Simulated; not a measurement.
# Sm2Cs2Se6Zn2, PBE: a self-consistent calculation at fixed positions

Program: an electronic-structure code (development build), plane waves with its own PAW datasets. The cell is strained, with displaced atoms. It was generated, and needn't be a real material.

## Input

Lengths are in Å, energies in eV and positions fractional. Keys for the starting density, mixing and convergence are left out.

```yaml
crystal:
  lattice:
    - [4.249304, 0.008123, 0.014887]
    - [2.109395, -8.025849, -0.005589]
    - [-0.039413, -0.01837, -11.343017]
  atoms:
    - { symbol: Sm, position: [0.016527, 0.99201, 0.99867] }
    - { symbol: Sm, position: [0.040253, 0.996103, 0.485986] }
    - { symbol: Cs, position: [0.745118, 0.532824, 0.750166] }
    - { symbol: Cs, position: [0.247423, 0.473092, 0.255526] }
    - { symbol: Se, position: [0.374621, 0.2455, 0.932092] }
    - { symbol: Se, position: [0.636408, 0.758643, 0.432297] }
    - { symbol: Se, position: [0.600626, 0.779573, 0.067698] }
    - { symbol: Se, position: [0.373187, 0.236026, 0.57571] }
    - { symbol: Se, position: [0.075424, 0.886065, 0.752232] }
    - { symbol: Se, position: [0.945635, 0.101729, 0.25784] }
    - { symbol: Zn, position: [0.463566, 0.10225, 0.741624] }
    - { symbol: Zn, position: [0.498879, 0.935959, 0.250992] }
kpoints:
  mp_grid: { grid: [5, 3, 2], shift: [0.0, 0.5, 0.0] }
magnetization:
  spin_polarized: false
scf:
  occupations: { method: fermi_dirac }
  lower_state_search: "off"
hamiltonian:
  pseudopotentials: { kind: paw }
  xc: pbe
basis:
  ecutwfc: 420
```

## Result

- Free energy: -67289.9797 eV per cell, -5607.4983 eV per atom (its zero depends on the PAW datasets)
- Energy extrapolated to zero smearing: -67289.1633 eV per cell
- Valence electrons: 170
- k-points at the start of the run: 16
- Spin: not polarised

Electrons near each atom are the smooth valence density's integral over a sphere (radii in Å: Sm 1.40, Cs 1.40, Se 1.40, Zn 1.40). The spheres may overlap, only waves up to 11 Å⁻¹ are summed, and the values aren't ionic charges.

| Atom | Electrons |
|---|---|
| Sm 1 | 13.65 |
| Sm 2 | 13.67 |
| Cs 3 | 6.70 |
| Cs 4 | 6.71 |
| Se 5 | 15.03 |
| Se 6 | 15.06 |
| Se 7 | 15.11 |
| Se 8 | 15.20 |
| Se 9 | 15.03 |
| Se 10 | 15.17 |
| Zn 11 | 11.42 |
| Zn 12 | 11.36 |

Long-wave Fourier components of the smooth valence density, as the integral over the cell of the density times exp(-iG·r), in electrons:

| h k l | d, Å | Re | Im |
|---|---|---|---|
| 0 0 1 | 11.343 | -1.11 | -0.40 |
| 0 1 0 | 8.030 | 62.2 | -0.29 |
| 0 1 1 | 6.564 | 15.0 | -3.04 |
| 0 1 -1 | 6.544 | -14.5 | 4.39 |
| 0 0 2 | 5.671 | 0.03 | 2.92 |
| 0 1 2 | 4.639 | -2.12 | 3.30 |
| 0 1 -2 | 4.625 | 0.03 | 2.25 |
| 1 0 0 | 4.112 | -10.9 | -8.78 |
| 1 1 0 | 4.104 | -11.9 | -3.51 |
| 0 2 0 | 4.015 | -4.90 | 2.57 |
| 1 0 -1 | 3.875 | -19.2 | 1.06 |
| 1 1 -1 | 3.866 | 21.0 | 2.57 |
| 1 0 1 | 3.856 | 16.0 | -2.01 |
| 1 1 1 | 3.852 | -18.2 | 0.76 |

This state isn't known to be the ground state. Spin polarisation was switched off, and a magnetic state may lie much lower.
